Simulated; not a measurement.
# Co2RbO5Na7, PBE: a self-consistent calculation at fixed positions

Program: an electronic-structure code (development build), plane waves with its own PAW datasets. The cell is a crystal's, with a point defect. It was generated, and needn't be a real material.

## Input

Lengths are in Å, energies in eV and positions fractional. Keys for the starting density, mixing and convergence are left out.

```yaml
crystal:
  lattice:
    - [-0.007566, 4.369966, 2.6e-05]
    - [5.440578, -2.19436, -0.006153]
    - [0.207181, -0.000399, -10.714016]
  atoms:
    - { symbol: Co, position: [0.598419, 0.170718, 0.762667] }
    - { symbol: Co, position: [0.418608, 0.840338, 0.241022] }
    - { symbol: Rb, position: [0.00195, 0.00037, 0.005946] }
    - { symbol: O, position: [0.6623, 0.354756, 0.606795] }
    - { symbol: O, position: [0.296409, 0.639288, 0.398719] }
    - { symbol: O, position: [0.318995, 0.643952, 0.114689] }
    - { symbol: O, position: [0.674059, 0.370497, 0.891444] }
    - { symbol: Na, position: [0.268063, 0.556397, 0.891871] }
    - { symbol: Na, position: [0.753735, 0.466325, 0.108028] }
    - { symbol: Na, position: [0.497453, 0.99295, 0.501314] }
    - { symbol: Na, position: [0.847888, 0.6994, 0.719835] }
    - { symbol: Na, position: [0.126467, 0.300283, 0.278467] }
    - { symbol: O, position: [0.578832, 0.1705, 0.268695] }
    - { symbol: Na, position: [0.214796, 0.453214, 0.603025] }
    - { symbol: Na, position: [0.761401, 0.534297, 0.401038] }
kpoints:
  mp_grid: { grid: [5, 4, 2], shift: [0.5, 0.5, 0.5] }
magnetization:
  spin_polarized: false
scf:
  occupations: { method: fermi_dirac }
  lower_state_search: "off"
hamiltonian:
  pseudopotentials: { kind: paw }
  xc: pbe
basis:
  ecutwfc: 420
```

## Result

- Free energy: -26761.9192 eV per cell, -1784.1279 eV per atom (its zero depends on the PAW datasets)
- Energy extrapolated to zero smearing: -26761.6188 eV per cell
- Valence electrons: 136
- k-points at the start of the run: 20
- Spin: not polarised

Electrons near each atom are the smooth valence density's integral over a sphere (radii in Å: Co 1.39, Rb 1.40, O 0.95, Na 1.40). The spheres may overlap, only waves up to 11 Å⁻¹ are summed, and the values aren't ionic charges.

| Atom | Electrons |
|---|---|
| Co 1 | 16.90 |
| Co 2 | 17.39 |
| Rb 3 | 7.47 |
| O 4 | 5.61 |
| O 5 | 5.60 |
| O 6 | 5.64 |
| O 7 | 5.61 |
| Na 8 | 8.35 |
| Na 9 | 8.43 |
| Na 10 | 8.40 |
| Na 11 | 8.39 |
| Na 12 | 8.49 |
| O 13 | 5.62 |
| Na 14 | 8.49 |
| Na 15 | 8.51 |

Long-wave Fourier components of the smooth valence density, as its integral over the cell times exp(-iG·r), in electrons:

| h k l | d, Å | Re | Im |
|---|---|---|---|
| 0 0 1 | 10.714 | -2.87 | -5.98 |
| 0 1 0 | 5.436 | -17.0 | -4.48 |
| 0 0 2 | 5.357 | -23.2 | 0.98 |
| 0 1 1 | 4.888 | 17.6 | -2.32 |
| 0 1 -1 | 4.808 | -15.8 | 4.74 |
| 1 -1 0 | 4.059 | -34.4 | -2.40 |
| 1 0 0 | 4.050 | -28.3 | 3.91 |
| 0 1 2 | 3.855 | -8.10 | 5.54 |
| 1 -1 -1 | 3.806 | -9.20 | -5.42 |
| 1 0 1 | 3.798 | -9.66 | 3.45 |
| 1 -1 1 | 3.787 | 22.8 | 5.34 |
| 1 0 -1 | 3.779 | 24.7 | -3.05 |
| 0 1 -2 | 3.777 | -11.5 | 5.15 |
| 0 0 3 | 3.571 | -1.35 | 4.43 |

This state isn't known to be the ground state.
